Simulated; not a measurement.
# PdOF6, a composed functional: a self-consistent calculation at fixed positions

Program: an electronic-structure code (development build), plane waves with its own PAW datasets. The cell is a known structure type with other elements put in, at an estimated volume. It was generated, and needn't be a real material.

## Input

Lengths are in Å, energies in eV and positions fractional. Keys for the starting density, mixing and convergence are left out.

```yaml
crystal:
  lattice:
    - [4.969715, 0.0, 0.0]
    - [-2.484858, 4.303903, 0.0]
    - [0.0, -2.869265, 4.575448]
  atoms:
    - { symbol: Pd, position: [0.0, 0.0, 0.0] }
    - { symbol: O, position: [0.5, 0.0, 0.5] }
    - { symbol: F, position: [0.236, 0.876, 0.751] }
    - { symbol: F, position: [0.875, 0.111, 0.751] }
    - { symbol: F, position: [0.64, 0.515, 0.751] }
    - { symbol: F, position: [0.764, 0.124, 0.249] }
    - { symbol: F, position: [0.125, 0.889, 0.249] }
    - { symbol: F, position: [0.36, 0.485, 0.249] }
kpoints:
  mp_grid: { grid: [5, 5, 4], shift: [0.0, 0.0, 0.5] }
magnetization:
  spin_polarized: false
scf:
  occupations: { method: fermi_dirac }
  lower_state_search: "off"
hamiltonian:
  pseudopotentials: { kind: paw }
  xc: { exchange: { slater: 0.69, b88: 0.31 }, correlation: lda }
basis:
  ecutwfc: 420
```

## Result

- Free energy: -12260.6462 eV per cell, -1532.5808 eV per atom (its zero depends on the PAW datasets)
- Energy extrapolated to zero smearing: -12260.5043 eV per cell
- Valence electrons: 66
- k-points at the start of the run: 50
- Spin: not polarised

Electrons near each atom are the smooth valence density's integral over a sphere (radii in Å: Pd 1.40, O 0.95, F 0.96). The spheres may overlap, only waves up to 11 Å⁻¹ are summed, and the values aren't ionic charges.

| Atom | Electrons |
|---|---|
| Pd 1 | 18.43 |
| O 2 | 4.99 |
| F 3 | 6.61 |
| F 4 | 6.61 |
| F 5 | 6.61 |
| F 6 | 6.61 |
| F 7 | 6.61 |
| F 8 | 6.61 |

Long-wave Fourier components of the smooth valence density, as its integral over the cell times exp(-iG·r), in electrons:

| h k l | d, Å | Re | Im |
|---|---|---|---|
| 0 0 1 | 4.575 | 9.50 | 0.00 |
| 0 1 -1 | 4.107 | 10.7 | 0.00 |
| 1 0 0 | 4.107 | 10.7 | 0.00 |
| 1 -1 0 | 4.107 | 10.7 | 0.00 |
| 1 0 -1 | 3.646 | 22.9 | 0.00 |
| 0 1 0 | 3.646 | 22.9 | 0.00 |
| 1 -1 1 | 3.646 | 22.9 | 0.00 |
| 1 0 1 | 2.683 | 9.14 | 0.00 |
| 1 -1 -1 | 2.683 | 9.14 | 0.00 |
| 0 1 -2 | 2.683 | 9.14 | 0.00 |
| 2 -1 0 | 2.485 | 0.02 | 0.00 |
| 1 1 -1 | 2.485 | 0.02 | 0.00 |
| 1 -2 1 | 2.485 | 0.02 | 0.00 |
| 0 1 1 | 2.314 | 4.23 | 0.00 |

This state isn't known to be the ground state.
